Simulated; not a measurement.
# Ce4As4Rh4YSbPt, r2SCAN: a self-consistent calculation at fixed positions

Program: an electronic-structure code (development build), plane waves with its own PAW datasets. The cell is a stack of two films. It was generated, and needn't be a real material.

## Input

Lengths are in Å, energies in eV and positions fractional. Keys for the starting density, mixing and convergence are left out.

```yaml
crystal:
  lattice:
    - [4.388117, 0.038027, 0.028457]
    - [-0.059931, -7.079302, -0.082491]
    - [0.068799, 0.126544, 11.082504]
  atoms:
    - { symbol: Ce, position: [0.695301, 0.575082, 0.526588] }
    - { symbol: Ce, position: [0.208107, 0.088711, 0.152868] }
    - { symbol: Ce, position: [0.695551, 0.096278, 0.552137] }
    - { symbol: Ce, position: [0.222446, 0.596192, 0.199369] }
    - { symbol: As, position: [0.701551, 0.82675, 0.08063] }
    - { symbol: As, position: [0.214656, 0.83914, 0.409407] }
    - { symbol: As, position: [0.698851, 0.320994, 0.291954] }
    - { symbol: As, position: [0.180126, 0.360619, 0.643196] }
    - { symbol: Rh, position: [0.704459, 0.857692, 0.297778] }
    - { symbol: Rh, position: [0.213495, 0.795119, 0.65914] }
    - { symbol: Rh, position: [0.697833, 0.369704, 0.059957] }
    - { symbol: Rh, position: [0.180091, 0.300828, 0.400623] }
    - { symbol: "Y", position: [0.670665, 0.792069, 0.867496] }
    - { symbol: Sb, position: [0.665243, 0.322144, 0.852106] }
    - { symbol: Pt, position: [0.172703, 0.5432, 0.849835] }
kpoints:
  mp_grid: { grid: [4, 3, 2], shift: [0.0, 0.5, 0.0] }
magnetization:
  spin_polarized: false
scf:
  occupations: { method: fermi_dirac }
  lower_state_search: standard
hamiltonian:
  pseudopotentials: { kind: paw }
  xc: r2scan
basis:
  ecutwfc: 500
```

## Result

- Free energy: -94385.4894 eV per cell, -6292.3660 eV per atom (its zero depends on the PAW datasets)
- Energy extrapolated to zero smearing: -94385.2013 eV per cell
- Valence electrons: 220
- k-points at the start of the run: 14
- Spin: not polarised

Electrons near each atom are the smooth valence density's integral over a sphere (radii in Å: Ce 1.40, As 1.40, Rh 1.40, Y 1.40, Sb 1.40, Pt 1.40). The spheres may overlap, only waves up to 11 Å⁻¹ are summed, and the values aren't ionic charges.

| Atom | Electrons |
|---|---|
| Ce 1 | 9.33 |
| Ce 2 | 9.30 |
| Ce 3 | 9.28 |
| Ce 4 | 9.35 |
| As 5 | 14.55 |
| As 6 | 14.27 |
| As 7 | 14.31 |
| As 8 | 14.18 |
| Rh 9 | 16.42 |
| Rh 10 | 16.12 |
| Rh 11 | 16.39 |
| Rh 12 | 16.34 |
| Y 13 | 9.02 |
| Sb 14 | 13.30 |
| Pt 15 | 17.08 |

Long-wave Fourier components of the smooth valence density, as its integral over the cell times exp(-iG·r), in electrons:

| h k l | d, Å | Re | Im |
|---|---|---|---|
| 0 0 1 | 11.080 | -10.0 | -16.1 |
| 0 1 0 | 7.077 | -22.2 | 2.45 |
| 0 1 -1 | 6.027 | -8.73 | 21.6 |
| 0 1 1 | 5.903 | -15.8 | -18.6 |
| 0 0 2 | 5.540 | -8.71 | 6.91 |
| 0 1 -2 | 4.412 | -1.94 | 5.12 |
| 1 0 0 | 4.387 | -3.50 | 3.93 |
| 0 1 2 | 4.315 | 5.98 | -14.7 |
| 1 0 1 | 4.097 | 9.26 | 39.4 |
| 1 0 -1 | 4.062 | -34.4 | 25.7 |
| 1 -1 0 | 3.757 | -14.4 | 9.05 |
| 1 1 0 | 3.701 | 2.65 | 8.58 |
| 0 0 3 | 3.693 | 5.05 | -2.07 |
| 1 -1 1 | 3.583 | -3.68 | -19.6 |

This state isn't known to be the ground state.
